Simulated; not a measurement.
# Pt4Si4Gd2, PBE: a self-consistent calculation at fixed positions

Program: an electronic-structure code (development build), plane waves with its own PAW datasets. The cell is strained, with displaced atoms. It was generated, and needn't be a real material.

## Input

Lengths are in Å, energies in eV and positions fractional. Keys for the starting density, mixing and convergence are left out.

```yaml
crystal:
  lattice:
    - [4.096006, 0.031696, 0.031734]
    - [0.031696, 4.180278, 0.032541]
    - [0.074445, 0.076338, 9.858032]
  atoms:
    - { symbol: Pt, position: [0.997183, 0.00187, 0.996908] }
    - { symbol: Pt, position: [0.502314, 0.50397, 0.00526] }
    - { symbol: Si, position: [0.002171, 0.001023, 0.499962] }
    - { symbol: Si, position: [0.501984, 0.499736, 0.505889] }
    - { symbol: Pt, position: [0.009083, 0.50569, 0.371472] }
    - { symbol: Pt, position: [0.491665, 0.006362, 0.624192] }
    - { symbol: Si, position: [0.003998, 0.490847, 0.131248] }
    - { symbol: Si, position: [0.504265, 0.999383, 0.866464] }
    - { symbol: Gd, position: [0.010336, 0.493884, 0.745714] }
    - { symbol: Gd, position: [0.495343, 0.001278, 0.257282] }
kpoints:
  mp_grid: { grid: [5, 4, 2], shift: [0.5, 0.0, 0.5] }
magnetization:
  spin_polarized: false
scf:
  occupations: { method: fermi_dirac }
  lower_state_search: "off"
hamiltonian:
  pseudopotentials: { kind: paw }
  xc: pbe
basis:
  ecutwfc: 420
```

## Result

- Free energy: -71296.2382 eV per cell, -7129.6238 eV per atom (its zero depends on the PAW datasets)
- Energy extrapolated to zero smearing: -71295.3691 eV per cell
- Valence electrons: 124
- k-points at the start of the run: 20
- Spin: not polarised

Electrons near each atom are the smooth valence density's integral over a sphere (radii in Å: Pt 1.40, Si 1.40, Gd 1.40). The spheres may overlap, only waves up to 11 Å⁻¹ are summed, and the values aren't ionic charges.

| Atom | Electrons |
|---|---|
| Pt 1 | 17.25 |
| Pt 2 | 17.26 |
| Si 3 | 3.86 |
| Si 4 | 3.86 |
| Pt 5 | 17.41 |
| Pt 6 | 17.49 |
| Si 7 | 3.97 |
| Si 8 | 3.89 |
| Gd 9 | 15.89 |
| Gd 10 | 15.88 |

Long-wave Fourier components of the smooth valence density, as its integral over the cell times exp(-iG·r), in electrons:

| h k l | d, Å | Re | Im |
|---|---|---|---|
| 0 0 1 | 9.856 | 6.66 | -0.39 |
| 0 0 2 | 4.928 | 4.83 | -0.06 |
| 0 1 0 | 4.179 | 0.01 | -0.63 |
| 1 0 0 | 4.095 | -0.02 | -2.30 |
| 0 1 1 | 3.869 | 0.53 | -2.96 |
| 0 1 -1 | 3.827 | -1.52 | 3.33 |
| 1 0 1 | 3.802 | 0.83 | 5.86 |
| 1 0 -1 | 3.762 | 0.19 | -2.94 |
| 0 0 3 | 3.285 | 38.0 | 0.25 |
| 0 1 2 | 3.212 | -0.31 | -16.9 |
| 1 0 2 | 3.173 | -0.61 | 21.4 |
| 0 1 -2 | 3.164 | 1.58 | 18.0 |
| 1 0 -2 | 3.127 | -0.56 | -18.4 |
| 1 1 0 | 2.947 | -20.5 | 0.51 |

This state isn't known to be the ground state.
